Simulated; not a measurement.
# O6Na4Sb2, r2SCAN: a self-consistent calculation at fixed positions

Program: an electronic-structure code (development build), plane waves with its own PAW datasets. The cell is a known structure type with other elements put in, at an estimated volume. It was generated, and needn't be a real material.

## Input

Lengths are in Å, energies in eV and positions fractional. Keys for the starting density, mixing and convergence are left out.

```yaml
crystal:
  lattice:
    - [6.464092, 0.0, 0.0]
    - [3.232046, -5.646972, 0.0]
    - [0.0, 0.0, -5.1109]
  atoms:
    - { symbol: O, position: [0.421, 0.726, 0.0] }
    - { symbol: O, position: [0.579, 0.274, 0.5] }
    - { symbol: O, position: [0.853, 0.726, 0.5] }
    - { symbol: O, position: [0.147, 0.274, 0.0] }
    - { symbol: Na, position: [0.503, 0.66, 0.445] }
    - { symbol: Na, position: [0.497, 0.34, 0.945] }
    - { symbol: Na, position: [0.837, 0.66, 0.945] }
    - { symbol: Na, position: [0.163, 0.34, 0.445] }
    - { symbol: Sb, position: [0.14, 0.0, 0.875] }
    - { symbol: Sb, position: [0.86, 0.0, 0.375] }
    - { symbol: O, position: [0.14, 0.0, 0.5] }
    - { symbol: O, position: [0.86, 0.0, 0.0] }
kpoints:
  mp_grid: { grid: [3, 3, 4], shift: [0.0, 0.5, 0.0] }
magnetization:
  spin_polarized: false
scf:
  occupations: { method: fermi_dirac, width: 0.0232 }
  lower_state_search: "off"
hamiltonian:
  pseudopotentials: { kind: paw }
  xc: r2scan
basis:
  ecutwfc: 500
```

## Result

- Free energy: -22365.0886 eV per cell, -1863.7574 eV per atom (its zero depends on the PAW datasets)
- Energy extrapolated to zero smearing: -22365.0843 eV per cell
- Valence electrons: 102
- k-points at the start of the run: 12
- Spin: not polarised

Electrons near each atom are the smooth valence density's integral over a sphere (radii in Å: O 0.95, Na 1.40, Sb 1.40). The spheres may overlap, only waves up to 11 Å⁻¹ are summed, and the values aren't ionic charges.

| Atom | Electrons |
|---|---|
| O 1 | 5.70 |
| O 2 | 5.70 |
| O 3 | 5.70 |
| O 4 | 5.70 |
| Na 5 | 8.39 |
| Na 6 | 8.39 |
| Na 7 | 8.39 |
| Na 8 | 8.39 |
| Sb 9 | 13.99 |
| Sb 10 | 13.99 |
| O 11 | 5.86 |
| O 12 | 5.86 |

Long-wave Fourier components of the smooth valence density, as its integral over the cell times exp(-iG·r), in electrons:

| h k l | d, Å | Re | Im |
|---|---|---|---|
| 0 1 0 | 5.647 | 15.3 | 0.00 |
| 1 0 0 | 5.610 | 12.0 | 0.00 |
| 1 1 0 | 5.610 | 12.0 | 0.00 |
| 1 0 1 | 3.778 | 6.98 | -5.10 |
| 1 0 -1 | 3.778 | -6.98 | -5.10 |
| 1 1 1 | 3.778 | 6.98 | -5.10 |
| 1 1 -1 | 3.778 | -6.98 | -5.10 |
| 1 -1 0 | 3.253 | 35.1 | 0.00 |
| 1 2 0 | 3.253 | 35.1 | 0.00 |
| 2 1 0 | 3.232 | -36.6 | 0.00 |
| 0 2 0 | 2.824 | -2.67 | 0.00 |
| 2 0 0 | 2.805 | 4.84 | 0.00 |
| 2 2 0 | 2.805 | 4.84 | 0.00 |
| 1 -1 1 | 2.744 | 16.4 | -8.98 |

This state isn't known to be the ground state.
